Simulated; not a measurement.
# Sn2As4Zn2, r2SCAN: a self-consistent calculation at fixed positions

Program: an electronic-structure code (development build), plane waves with its own PAW datasets. The cell is strained, with displaced atoms. It was generated, and needn't be a real material.

## Input

Lengths are in Å, energies in eV and positions fractional. Keys for the starting density, mixing and convergence are left out.

```yaml
crystal:
  lattice:
    - [0.070717, 5.679273, -0.086608]
    - [5.748321, 0.070717, -0.040302]
    - [2.949821, 2.961603, -5.824077]
  atoms:
    - { symbol: Sn, position: [0.479922, 0.497487, 0.995231] }
    - { symbol: Sn, position: [0.257161, 0.77306, 0.534753] }
    - { symbol: As, position: [0.395937, 0.399657, 0.745904] }
    - { symbol: As, position: [0.679079, 0.076615, 0.270472] }
    - { symbol: As, position: [0.892121, 0.890867, 0.717347] }
    - { symbol: As, position: [0.106429, 0.633068, 0.253267] }
    - { symbol: Zn, position: [0.016989, 0.986341, 0.009586] }
    - { symbol: Zn, position: [0.760681, 0.220922, 0.510068] }
kpoints:
  mp_grid: { grid: [4, 4, 3], shift: [0.0, 0.5, 0.5] }
magnetization:
  spin_polarized: false
scf:
  occupations: { method: fermi_dirac }
  lower_state_search: "off"
hamiltonian:
  pseudopotentials: { kind: paw }
  xc: r2scan
basis:
  ecutwfc: 500
```

## Result

- Free energy: -38185.5699 eV per cell, -4773.1962 eV per atom (its zero depends on the PAW datasets)
- Energy extrapolated to zero smearing: -38185.5683 eV per cell
- Valence electrons: 112
- k-points at the start of the run: 24
- Spin: not polarised

Electrons near each atom are the smooth valence density's integral over a sphere (radii in Å: Sn 1.40, As 1.40, Zn 1.40). The spheres may overlap, only waves up to 11 Å⁻¹ are summed, and the values aren't ionic charges.

| Atom | Electrons |
|---|---|
| Sn 1 | 12.42 |
| Sn 2 | 12.69 |
| As 3 | 14.49 |
| As 4 | 14.30 |
| As 5 | 14.60 |
| As 6 | 14.26 |
| Zn 7 | 11.49 |
| Zn 8 | 11.55 |

Long-wave Fourier components of the smooth valence density, as the integral over the cell of the density times exp(-iG·r), in electrons:

| h k l | d, Å | Re | Im |
|---|---|---|---|
| 0 0 1 | 5.758 | -4.72 | 2.69 |
| 0 1 1 | 5.170 | -5.80 | -4.61 |
| 1 0 1 | 5.153 | 2.92 | -10.7 |
| 0 1 0 | 5.115 | 4.96 | 5.71 |
| 1 0 0 | 5.032 | 3.82 | 0.60 |
| 1 1 1 | 4.088 | 0.85 | 6.11 |
| 1 -1 0 | 3.990 | 2.65 | 5.92 |
| 1 1 2 | 3.384 | 30.6 | -47.4 |
| 1 -1 1 | 3.298 | 37.7 | 34.8 |
| 1 1 0 | 3.286 | 39.8 | 42.5 |
| 1 -1 -1 | 3.262 | 28.8 | -40.3 |
| 1 0 2 | 3.225 | -5.06 | -8.61 |
| 0 1 2 | 3.212 | 7.81 | -6.28 |
| 0 1 -1 | 3.172 | -6.53 | 3.34 |

This state isn't known to be the ground state.
